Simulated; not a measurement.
# Ba2YO6Re, PBE: a self-consistent calculation at fixed positions

Program: an electronic-structure code (development build), plane waves with its own PAW datasets. The cell is strained, with displaced atoms. It was generated, and needn't be a real material.

## Input

Lengths are in Å, energies in eV and positions fractional. Keys for the starting density, mixing and convergence are left out.

```yaml
crystal:
  lattice:
    - [-0.00148, 3.995137, 3.968385]
    - [3.942059, 0.013981, 3.952924]
    - [3.984103, 4.021721, -0.028063]
  atoms:
    - { symbol: Ba, position: [0.214636, 0.255312, 0.247046] }
    - { symbol: Ba, position: [0.75913, 0.746355, 0.756177] }
    - { symbol: "Y", position: [0.485314, 0.504745, 0.506874] }
    - { symbol: O, position: [0.742201, 0.247421, 0.23954] }
    - { symbol: O, position: [0.228627, 0.765036, 0.269667] }
    - { symbol: O, position: [0.252368, 0.745975, 0.760298] }
    - { symbol: O, position: [0.754761, 0.260027, 0.715856] }
    - { symbol: O, position: [0.240986, 0.232021, 0.768465] }
    - { symbol: O, position: [0.767978, 0.732614, 0.245557] }
    - { symbol: Re, position: [0.99188, 0.990027, 0.005994] }
kpoints:
  mp_grid: { grid: [4, 4, 4], shift: [0.0, 0.5, 0.5] }
magnetization:
  spin_polarized: false
scf:
  occupations: { method: fermi_dirac }
  lower_state_search: "off"
hamiltonian:
  pseudopotentials: { kind: paw }
  xc: pbe
basis:
  ecutwfc: 420
```

## Result

- Free energy: -30028.1521 eV per cell, -3002.8152 eV per atom (its zero depends on the PAW datasets)
- Energy extrapolated to zero smearing: -30028.0776 eV per cell
- Valence electrons: 82
- k-points at the start of the run: 32
- Spin: not polarised

Electrons near each atom are the smooth valence density's integral over a sphere (radii in Å: Ba 1.40, Y 1.40, O 0.95, Re 1.40). The spheres may overlap, only waves up to 11 Å⁻¹ are summed, and the values aren't ionic charges.

| Atom | Electrons |
|---|---|
| Ba 1 | 7.51 |
| Ba 2 | 7.49 |
| Y 3 | 10.37 |
| O 4 | 5.79 |
| O 5 | 5.81 |
| O 6 | 5.84 |
| O 7 | 5.80 |
| O 8 | 5.80 |
| O 9 | 5.83 |
| Re 10 | 14.42 |

Long-wave Fourier components of the smooth valence density, as its integral over the cell times exp(-iG·r), in electrons:

| h k l | d, Å | Re | Im |
|---|---|---|---|
| 0 0 1 | 4.633 | 3.37 | -0.19 |
| 1 0 0 | 4.592 | 6.51 | 0.00 |
| 1 1 1 | 4.589 | 1.66 | 0.60 |
| 0 1 0 | 4.568 | 3.12 | 0.86 |
| 1 0 1 | 4.001 | 17.2 | -1.85 |
| 1 1 0 | 3.974 | 17.2 | 0.06 |
| 0 1 1 | 3.963 | 16.9 | 0.04 |
| 1 1 2 | 2.830 | 10.4 | -0.40 |
| 0 1 -1 | 2.824 | 10.2 | 0.76 |
| 1 0 -1 | 2.822 | 9.74 | 1.69 |
| 2 1 1 | 2.816 | 9.53 | 2.16 |
| 1 -1 0 | 2.802 | 9.70 | -1.25 |
| 1 2 1 | 2.791 | 9.73 | -0.97 |
| 1 0 2 | 2.421 | 4.96 | 0.03 |

This state isn't known to be the ground state.
